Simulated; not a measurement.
# Al2K2O4, a composed functional: a self-consistent calculation at fixed positions

Program: an electronic-structure code (development build), plane waves with its own PAW datasets. The cell is strained, with displaced atoms. It was generated, and needn't be a real material.

## Input

Lengths are in Å, energies in eV and positions fractional. Keys for the starting density, mixing and convergence are left out.

```yaml
crystal:
  lattice:
    - [-0.000217, 3.960591, 3.958683]
    - [3.959923, 1.6e-05, 3.95845]
    - [3.959728, 3.960163, 0.00021]
  atoms:
    - { symbol: Al, position: [0.120312, 0.118791, 0.130048] }
    - { symbol: Al, position: [0.857263, 0.884145, 0.871308] }
    - { symbol: K, position: [0.387563, 0.360257, 0.36869] }
    - { symbol: K, position: [0.619493, 0.625919, 0.621497] }
    - { symbol: O, position: [0.007738, 0.000657, 0.9937] }
    - { symbol: O, position: [0.510603, 0.986914, 0.993819] }
    - { symbol: O, position: [0.00983, 0.992535, 0.508096] }
    - { symbol: O, position: [0.992913, 0.502715, 0.002719] }
kpoints:
  mp_grid: { grid: [4, 4, 4], shift: [0.0, 0.0, 0.0] }
magnetization:
  spin_polarized: false
scf:
  occupations: { method: fermi_dirac }
  lower_state_search: "off"
hamiltonian:
  pseudopotentials: { kind: paw }
  xc: { exchange: rpbe, correlation: lda }
basis:
  ecutwfc: 420
```

## Result

- Free energy: -6551.1651 eV per cell, -818.8956 eV per atom (its zero depends on the PAW datasets)
- Energy extrapolated to zero smearing: -6551.1651 eV per cell
- Valence electrons: 48
- k-points at the start of the run: 36
- Spin: not polarised

Electrons near each atom are the smooth valence density's integral over a sphere (radii in Å: Al 1.40, K 1.40, O 0.95). The spheres may overlap, only waves up to 11 Å⁻¹ are summed, and the values aren't ionic charges.

| Atom | Electrons |
|---|---|
| Al 1 | 4.77 |
| Al 2 | 5.48 |
| K 3 | 7.82 |
| K 4 | 7.82 |
| O 5 | 5.89 |
| O 6 | 5.94 |
| O 7 | 5.92 |
| O 8 | 5.87 |

Long-wave Fourier components of the smooth valence density, as the integral over the cell of the density times exp(-iG·r), in electrons:

| h k l | d, Å | Re | Im |
|---|---|---|---|
| 1 0 0 | 4.572 | 3.03 | 0.36 |
| 1 1 1 | 4.572 | -3.62 | 0.32 |
| 0 1 0 | 4.572 | 4.13 | 0.39 |
| 0 0 1 | 4.572 | 3.67 | 0.34 |
| 1 0 1 | 3.960 | 0.52 | 0.85 |
| 0 1 1 | 3.960 | -0.72 | 1.00 |
| 1 1 0 | 3.958 | 0.10 | -0.60 |
| 1 -1 0 | 2.800 | 9.99 | -0.82 |
| 1 1 2 | 2.800 | -10.0 | -1.63 |
| 2 1 1 | 2.800 | -9.96 | -0.42 |
| 1 0 -1 | 2.800 | 9.96 | -0.02 |
| 0 1 -1 | 2.800 | 10.0 | -0.33 |
| 1 2 1 | 2.800 | -9.98 | -1.58 |
| 2 0 1 | 2.388 | 12.6 | 0.21 |

This state isn't known to be the ground state.
